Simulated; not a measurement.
# O4K4Ag4, LDA with spin-orbit coupling: a self-consistent calculation at fixed positions

Program: an electronic-structure code (development build), plane waves with its own PAW datasets. The cell is strained, with displaced atoms. It was generated, and needn't be a real material. It carries a charge of +1 e.

## Input

Lengths are in Å, energies in eV and positions fractional. Keys for the starting density, mixing and convergence are left out.

```yaml
crystal:
  lattice:
    - [0.000238, 3.0e-06, 5.323332]
    - [4.829267, -4.829093, 2.661879]
    - [4.829814, 4.829878, -2.661447]
  atoms:
    - { symbol: O, position: [0.260062, 0.192393, 0.189174] }
    - { symbol: O, position: [0.557775, 0.187125, 0.80419] }
    - { symbol: O, position: [0.253366, 0.802147, 0.807833] }
    - { symbol: O, position: [0.931981, 0.807065, 0.190105] }
    - { symbol: K, position: [0.739118, 0.169653, 0.192608] }
    - { symbol: K, position: [0.061385, 0.198235, 0.81172] }
    - { symbol: K, position: [0.763578, 0.810918, 0.820667] }
    - { symbol: K, position: [0.440785, 0.801501, 0.189204] }
    - { symbol: Ag, position: [0.403096, 0.195641, 0.504413] }
    - { symbol: Ag, position: [0.406579, 0.48725, 0.795252] }
    - { symbol: Ag, position: [0.095351, 0.799022, 0.503137] }
    - { symbol: Ag, position: [0.083704, 0.499055, 0.205349] }
kpoints:
  mp_grid: { grid: [4, 3, 3], shift: [0.0, 0.0, 0.0] }
magnetization:
  noncollinear: true
  spin_orbit: true
scf:
  occupations: { method: fermi_dirac, width: 0.102 }
hamiltonian:
  pseudopotentials: { kind: paw_fr }
  xc: lda
total_charge: 1
basis:
  ecutwfc: 420
```

## Result

- Free energy: -38052.8769 eV per cell, -3171.0731 eV per atom (its zero depends on the PAW datasets)
- Energy extrapolated to zero smearing: -38052.7665 eV per cell
- Valence electrons: 135
- k-points at the start of the run: 19
- Spin: spinor wavefunctions, with every site's spin moment under 0.01 μB

Electrons near each atom are the smooth valence density's integral over a sphere (radii in Å: O 0.95, K 1.40, Ag 1.40). The spheres may overlap, only waves up to 11 Å⁻¹ are summed, and the values aren't ionic charges.

| Atom | Electrons |
|---|---|
| O 1 | 5.49 |
| O 2 | 5.53 |
| O 3 | 5.48 |
| O 4 | 5.50 |
| K 5 | 7.91 |
| K 6 | 7.89 |
| K 7 | 7.90 |
| K 8 | 7.88 |
| Ag 9 | 18.09 |
| Ag 10 | 18.09 |
| Ag 11 | 18.06 |
| Ag 12 | 18.07 |

Long-wave Fourier components of the smooth valence density, as the integral over the cell of the density times exp(-iG·r), in electrons:

| h k l | d, Å | Re | Im |
|---|---|---|---|
| 0 0 1 | 6.830 | -4.71 | 0.63 |
| 0 1 0 | 6.829 | -3.67 | -0.74 |
| 0 1 1 | 4.830 | -10.4 | -0.28 |
| 0 1 -1 | 4.830 | -14.2 | 0.59 |
| 1 1 0 | 4.662 | -2.78 | 37.1 |
| 1 0 0 | 4.662 | 0.10 | -32.8 |
| 1 1 -1 | 4.662 | 0.59 | -37.2 |
| 1 0 -1 | 4.662 | -1.76 | 36.6 |
| 0 0 2 | 3.415 | -25.9 | -0.92 |
| 0 2 0 | 3.415 | -25.0 | 0.23 |
| 1 1 1 | 3.354 | -1.97 | 8.70 |
| 1 0 1 | 3.354 | 1.61 | -7.79 |
| 1 1 -2 | 3.354 | 0.32 | -8.39 |
| 1 0 -2 | 3.354 | 1.02 | 6.13 |

This state isn't known to be the ground state.
